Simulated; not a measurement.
# Ti2Mg4, PBE: a self-consistent calculation at fixed positions

Program: an electronic-structure code (development build), plane waves with its own PAW datasets. The cell is a known structure type with other elements put in, at an estimated volume. It was generated, and needn't be a real material.

## Input

Lengths are in Å, energies in eV and positions fractional. Keys for the starting density, mixing and convergence are left out.

```yaml
crystal:
  lattice:
    - [0.0, 3.987379, 3.987379]
    - [3.987379, 0.0, 3.987379]
    - [3.987379, 3.987379, 0.0]
  atoms:
    - { symbol: Ti, position: [0.0, 0.0, 0.0] }
    - { symbol: Ti, position: [0.25, 0.25, 0.25] }
    - { symbol: Mg, position: [0.625, 0.625, 0.625] }
    - { symbol: Mg, position: [0.125, 0.625, 0.625] }
    - { symbol: Mg, position: [0.625, 0.625, 0.125] }
    - { symbol: Mg, position: [0.625, 0.125, 0.625] }
kpoints:
  mp_grid: { grid: [4, 4, 4], shift: [0.0, 0.0, 0.0] }
magnetization:
  spin_polarized: false
scf:
  occupations: { method: fermi_dirac }
  lower_state_search: "off"
hamiltonian:
  pseudopotentials: { kind: paw }
  xc: pbe
basis:
  ecutwfc: 420
```

## Result

- Free energy: -12692.5020 eV per cell, -2115.4170 eV per atom (its zero depends on the PAW datasets)
- Energy extrapolated to zero smearing: -12692.3235 eV per cell
- Valence electrons: 64
- k-points at the start of the run: 8
- Spin: not polarised

Electrons near each atom are the smooth valence density's integral over a sphere (radii in Å: Ti 1.40, Mg 1.40). The spheres may overlap, only waves up to 11 Å⁻¹ are summed, and the values aren't ionic charges.

| Atom | Electrons |
|---|---|
| Ti 1 | 10.46 |
| Ti 2 | 10.46 |
| Mg 3 | 9.05 |
| Mg 4 | 9.05 |
| Mg 5 | 9.05 |
| Mg 6 | 9.05 |

Long-wave Fourier components of the smooth valence density, as its integral over the cell times exp(-iG·r), in electrons:

| h k l | d, Å | Re | Im |
|---|---|---|---|
| 0 0 1 | 4.604 | -2.41 | 2.41 |
| 0 1 0 | 4.604 | -2.41 | 2.41 |
| 1 0 0 | 4.604 | -2.41 | 2.41 |
| 1 1 1 | 4.604 | -2.41 | -2.41 |
| 0 1 -1 | 2.820 | 13.6 | 0.00 |
| 1 0 -1 | 2.820 | 13.6 | 0.00 |
| 1 1 2 | 2.820 | 13.6 | 0.00 |
| 1 2 1 | 2.820 | 13.6 | 0.00 |
| 1 -1 0 | 2.820 | 13.6 | 0.00 |
| 2 1 1 | 2.820 | 13.6 | 0.00 |
| 0 1 2 | 2.405 | 14.9 | 14.9 |
| 0 2 1 | 2.405 | 14.9 | 14.9 |
| 1 0 2 | 2.405 | 14.9 | 14.9 |
| 1 1 -1 | 2.405 | 14.9 | -14.9 |

This state isn't known to be the ground state.
